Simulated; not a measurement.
# Ba8O7P, PBE: a self-consistent calculation at fixed positions

Program: an electronic-structure code (development build), plane waves with its own PAW datasets. The cell is a crystal's, with a point defect. It was generated, and needn't be a real material.

## Input

Lengths are in Å, energies in eV and positions fractional. Keys for the starting density, mixing and convergence are left out.

```yaml
crystal:
  lattice:
    - [0.0, 5.58455617, 5.58455617]
    - [5.58455617, 0.0, 5.58455617]
    - [5.58455617, 5.58455617, 0.0]
  atoms:
    - { symbol: Ba, position: [0.0, 0.0, 0.0] }
    - { symbol: Ba, position: [0.003174703, 0.003174703, 0.496825297] }
    - { symbol: Ba, position: [0.003174703, 0.496825297, 0.003174703] }
    - { symbol: Ba, position: [0.003174703, 0.496825297, 0.496825297] }
    - { symbol: Ba, position: [0.496825297, 0.003174703, 0.003174703] }
    - { symbol: Ba, position: [0.496825297, 0.003174703, 0.496825297] }
    - { symbol: Ba, position: [0.496825297, 0.496825297, 0.003174703] }
    - { symbol: Ba, position: [0.5, 0.5, 0.5] }
    - { symbol: O, position: [0.25, 0.25, 0.25] }
    - { symbol: O, position: [0.25, 0.25, 0.75] }
    - { symbol: O, position: [0.25, 0.75, 0.25] }
    - { symbol: O, position: [0.25, 0.75, 0.75] }
    - { symbol: O, position: [0.75, 0.25, 0.25] }
    - { symbol: O, position: [0.75, 0.25, 0.75] }
    - { symbol: O, position: [0.75, 0.75, 0.25] }
    - { symbol: P, position: [0.75, 0.75, 0.75], spin: 1.0 }
kpoints:
  mp_grid: { grid: [3, 3, 3], shift: [0.0, 0.0, 0.0] }
magnetization:
  spin_polarized: true
scf:
  occupations: { method: fermi_dirac, width: 0.027 }
hamiltonian:
  pseudopotentials: { kind: paw }
  xc: pbe
basis:
  ecutwfc: 420
```

## Result

- Free energy: -52340.7384 eV per cell, -3271.2961 eV per atom (its zero depends on the PAW datasets)
- Energy extrapolated to zero smearing: -52340.7352 eV per cell
- Valence electrons: 127
- k-points at the start of the run: 4
- Spin: collinear
- Total spin moment of the cell: about 0.9 μB

Electrons near each atom are the smooth valence density's integral over a sphere (radii in Å: Ba 1.40, O 0.95, P 1.39). The spheres may overlap, only waves up to 11 Å⁻¹ are summed, and the values aren't ionic charges. The spin moments are the program's own, from other spheres that don't overlap.

| Atom | Electrons | Spin moment, μB |
|---|---|---|
| Ba 1 | 7.41 | 0.00 |
| Ba 2 | 7.46 | 0.02 |
| Ba 3 | 7.46 | 0.02 |
| Ba 4 | 7.46 | 0.02 |
| Ba 5 | 7.46 | 0.02 |
| Ba 6 | 7.46 | 0.02 |
| Ba 7 | 7.46 | 0.02 |
| Ba 8 | 7.41 | 0.00 |
| O 9 | 5.55 | 0.21 |
| O 10 | 5.57 | 0.00 |
| O 11 | 5.57 | 0.00 |
| O 12 | 5.57 | 0.00 |
| O 13 | 5.57 | 0.00 |
| O 14 | 5.57 | 0.00 |
| O 15 | 5.57 | 0.00 |
| P 16 | 4.79 | 0.38 |

Long-wave Fourier components of the smooth valence density, as its integral over the cell times exp(-iG·r), in electrons:

| h k l | d, Å | Re | Im |
|---|---|---|---|
| 0 0 1 | 6.449 | 0.00 | -2.48 |
| 0 1 0 | 6.449 | 0.00 | -2.48 |
| 1 0 0 | 6.449 | 0.00 | -2.48 |
| 1 1 1 | 6.449 | 0.00 | 2.48 |
| 0 1 1 | 5.585 | 1.81 | 0.00 |
| 1 0 1 | 5.585 | 1.81 | 0.00 |
| 1 1 0 | 5.585 | 1.81 | 0.00 |
| 0 1 -1 | 3.949 | -2.35 | 0.00 |
| 1 0 -1 | 3.949 | -2.35 | 0.00 |
| 1 1 2 | 3.949 | -2.35 | 0.00 |
| 1 2 1 | 3.949 | -2.35 | 0.00 |
| 1 -1 0 | 3.949 | -2.35 | 0.00 |
| 2 1 1 | 3.949 | -2.35 | 0.00 |
| 0 1 2 | 3.368 | 0.00 | 2.37 |

This state isn't known to be the ground state.
